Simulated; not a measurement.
# Lu7Te2Pd, a composed functional: a self-consistent calculation at fixed positions

Program: an electronic-structure code (development build), plane waves with its own PAW datasets. The cell is a crystal's, with a point defect. It was generated, and needn't be a real material.

## Input

Lengths are in Å, energies in eV and positions fractional. Keys for the starting density, mixing and convergence are left out.

```yaml
crystal:
  lattice:
    - [-2.05642, 7.351775, 4.660385]
    - [3.978113, 0.017699, -0.08384]
    - [2.125638, 7.546178, -4.944471]
  atoms:
    - { symbol: Lu, position: [0.019246, 0.001352, 0.027036] }
    - { symbol: Te, position: [0.227716, 0.76915, 0.757784] }
    - { symbol: Lu, position: [0.929007, 0.270241, 0.377126] }
    - { symbol: Lu, position: [0.638073, 0.277995, 0.072292] }
    - { symbol: Pd, position: [0.660862, 0.912203, 0.863616] }
    - { symbol: Lu, position: [0.337832, 0.67125, 0.048664] }
    - { symbol: Lu, position: [0.978682, 0.732647, 0.619047] }
    - { symbol: Lu, position: [0.34149, 0.435804, 0.445426] }
    - { symbol: Lu, position: [0.527614, 0.361872, 0.707736] }
    - { symbol: Te, position: [0.67277, 0.645571, 0.329621] }
kpoints:
  mp_grid: { grid: [3, 5, 3], shift: [0.5, 0.0, 0.0] }
magnetization:
  spin_polarized: false
scf:
  occupations: { method: fermi_dirac }
  lower_state_search: "off"
hamiltonian:
  pseudopotentials: { kind: paw }
  xc: { exchange: { slater: 0.4, rpbe: 0.6 }, correlation: pbe }
basis:
  ecutwfc: 420
```

## Result

- Free energy: -122985.9995 eV per cell, -12298.6000 eV per atom (its zero depends on the PAW datasets)
- Energy extrapolated to zero smearing: -122985.8428 eV per cell
- Valence electrons: 225
- k-points at the start of the run: 23
- Spin: not polarised

Electrons near each atom are the smooth valence density's integral over a sphere (radii in Å: Lu 1.40, Te 1.40, Pd 1.40). The spheres may overlap, only waves up to 11 Å⁻¹ are summed, and the values aren't ionic charges.

| Atom | Electrons |
|---|---|
| Lu 1 | 22.78 |
| Te 2 | 14.27 |
| Lu 3 | 22.83 |
| Lu 4 | 22.89 |
| Pd 5 | 17.43 |
| Lu 6 | 22.91 |
| Lu 7 | 22.83 |
| Lu 8 | 22.91 |
| Lu 9 | 22.86 |
| Te 10 | 14.34 |

Long-wave Fourier components of the smooth valence density, as its integral over the cell times exp(-iG·r), in electrons:

| h k l | d, Å | Re | Im |
|---|---|---|---|
| 0 0 1 | 8.154 | 9.08 | 7.56 |
| 1 0 0 | 7.882 | -9.35 | 5.44 |
| 1 0 1 | 7.445 | -8.30 | -4.63 |
| 1 0 -1 | 4.755 | -26.0 | 12.9 |
| 1 0 2 | 4.469 | 3.41 | -19.7 |
| 2 0 1 | 4.334 | 6.12 | -24.1 |
| 0 0 2 | 4.077 | 27.6 | -6.12 |
| 2 0 0 | 3.941 | 25.2 | -0.01 |
| 0 1 1 | 3.848 | 14.9 | 22.0 |
| 1 -1 0 | 3.833 | 13.2 | -0.51 |
| 1 -1 -1 | 3.724 | -50.5 | 10.5 |
| 2 0 2 | 3.722 | -7.36 | -3.64 |
| 0 1 0 | 3.614 | -21.4 | 2.29 |
| 0 1 2 | 3.360 | 19.7 | -4.29 |

This state isn't known to be the ground state.
